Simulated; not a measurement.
# RuNaO2, a composed functional: a self-consistent calculation at fixed positions

Program: an electronic-structure code (development build), plane waves with its own PAW datasets. The cell is strained, with displaced atoms. It was generated, and needn't be a real material.

## Input

Lengths are in Å, energies in eV and positions fractional. Keys for the starting density, mixing and convergence are left out.

```yaml
crystal:
  lattice:
    - [1.569467, 2.636893, -0.015328]
    - [-1.578944, 2.642365, -0.021346]
    - [0.014121, -1.798314, 5.475256]
  atoms:
    - { symbol: Ru, position: [0.499849, 0.503809, 0.498023], spin: 2.0 }
    - { symbol: Na, position: [0.997631, 0.037659, 0.988532] }
    - { symbol: O, position: [0.226379, 0.231014, 0.71032] }
    - { symbol: O, position: [0.734606, 0.766176, 0.297781] }
kpoints:
  mp_grid: { grid: [7, 7, 4], shift: [0, 0, 0] }
magnetization:
  spin_polarized: true
scf:
  occupations: { method: fermi_dirac }
hamiltonian:
  pseudopotentials: { kind: paw }
  xc:
    exchange: pbe
    correlation: pbe
    exx: [{ coeff: 0.219, omega: 0.475 }, { coeff: 0.055 }]
basis:
  ecutwfc: 420
```

## Result

- Free energy: -8500.5713 eV per cell, -2125.1428 eV per atom (its zero depends on the PAW datasets)
- Energy extrapolated to zero smearing: -8500.5701 eV per cell
- Valence electrons: 37
- k-points at the start of the run: 99
- Spin: collinear
- Total spin moment of the cell: about 1.0 μB

Electrons near each atom are the smooth valence density's integral over a sphere (radii in Å: Ru 1.40, Na 1.40, O 0.95). The spheres may overlap, only waves up to 11 Å⁻¹ are summed, and the values aren't ionic charges. The spin moments are the program's own, from other spheres that don't overlap.

| Atom | Electrons | Spin moment, μB |
|---|---|---|
| Ru 1 | 15.24 | 0.66 |
| Na 2 | 8.47 | 0.00 |
| O 3 | 5.70 | 0.05 |
| O 4 | 5.71 | 0.05 |

Long-wave Fourier components of the smooth valence density, as the integral over the cell of the density times exp(-iG·r), in electrons:

| h k l | d, Å | Re | Im |
|---|---|---|---|
| 0 0 1 | 5.463 | -8.49 | 0.50 |
| 0 0 2 | 2.731 | 7.87 | 1.51 |
| 0 1 0 | 2.667 | -1.42 | -1.29 |
| 1 0 0 | 2.662 | -1.93 | 0.09 |
| 1 1 -1 | 2.612 | -1.23 | -1.36 |
| 0 1 -1 | 2.579 | 6.25 | -2.48 |
| 1 0 -1 | 2.567 | 6.72 | -1.60 |
| 1 1 0 | 2.502 | 6.30 | -2.56 |
| 1 0 1 | 2.250 | 19.3 | 1.24 |
| 0 1 1 | 2.248 | 19.1 | -1.13 |
| 1 1 -2 | 2.233 | 18.5 | -1.24 |
| 0 1 -2 | 2.099 | 1.45 | -1.58 |
| 1 0 -2 | 2.088 | 2.25 | -0.01 |
| 1 1 1 | 2.042 | 1.65 | -0.48 |

This state isn't known to be the ground state.
